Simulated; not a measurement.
# CAs, r2SCAN: a self-consistent calculation at fixed positions

Program: an electronic-structure code (development build), plane waves with its own PAW datasets. The cell is a known structure type with other elements put in, at an estimated volume. It was generated, and needn't be a real material.

## Input

Lengths are in Å, energies in eV and positions fractional. Keys for the starting density, mixing and convergence are left out.

```yaml
crystal:
  lattice:
    - [0.0, 2.399269, 2.399269]
    - [2.399269, 0.0, 2.399269]
    - [2.399269, 2.399269, 0.0]
  atoms:
    - { symbol: C, position: [0.0, 0.0, 0.0] }
    - { symbol: As, position: [0.5, 0.5, 0.5] }
kpoints:
  mp_grid: { grid: [6, 6, 6], shift: [0.0, 0.0, 0.0] }
magnetization:
  spin_polarized: false
scf:
  occupations: { method: fermi_dirac }
  lower_state_search: "off"
hamiltonian:
  pseudopotentials: { kind: paw }
  xc: r2scan
basis:
  ecutwfc: 500
```

## Result

- Free energy: -5112.6248 eV per cell, -2556.3124 eV per atom (its zero depends on the PAW datasets)
- Energy extrapolated to zero smearing: -5112.6115 eV per cell
- Valence electrons: 19
- k-points at the start of the run: 16
- Spin: not polarised

Electrons near each atom are the smooth valence density's integral over a sphere (radii in Å: C 1.06, As 1.40). The spheres may overlap, only waves up to 11 Å⁻¹ are summed, and the values aren't ionic charges.

| Atom | Electrons |
|---|---|
| C 1 | 3.40 |
| As 2 | 13.81 |

Long-wave Fourier components of the smooth valence density, as its integral over the cell times exp(-iG·r), in electrons:

| h k l | d, Å | Re | Im |
|---|---|---|---|
| 0 0 1 | 2.770 | -7.35 | 0.00 |
| 0 1 0 | 2.770 | -7.35 | 0.00 |
| 1 0 0 | 2.770 | -7.35 | 0.00 |
| 1 1 1 | 2.770 | -7.35 | 0.00 |
| 0 1 1 | 2.399 | 10.1 | 0.00 |
| 1 0 1 | 2.399 | 10.1 | 0.00 |
| 1 1 0 | 2.399 | 10.1 | 0.00 |
| 0 1 -1 | 1.696 | 6.60 | 0.00 |
| 1 0 -1 | 1.696 | 6.60 | 0.00 |
| 1 1 2 | 1.696 | 6.60 | 0.00 |
| 1 -1 0 | 1.696 | 6.60 | 0.00 |
| 1 2 1 | 1.696 | 6.60 | 0.00 |
| 2 1 1 | 1.696 | 6.60 | 0.00 |
| 0 1 2 | 1.447 | -4.57 | 0.00 |

This state isn't known to be the ground state.
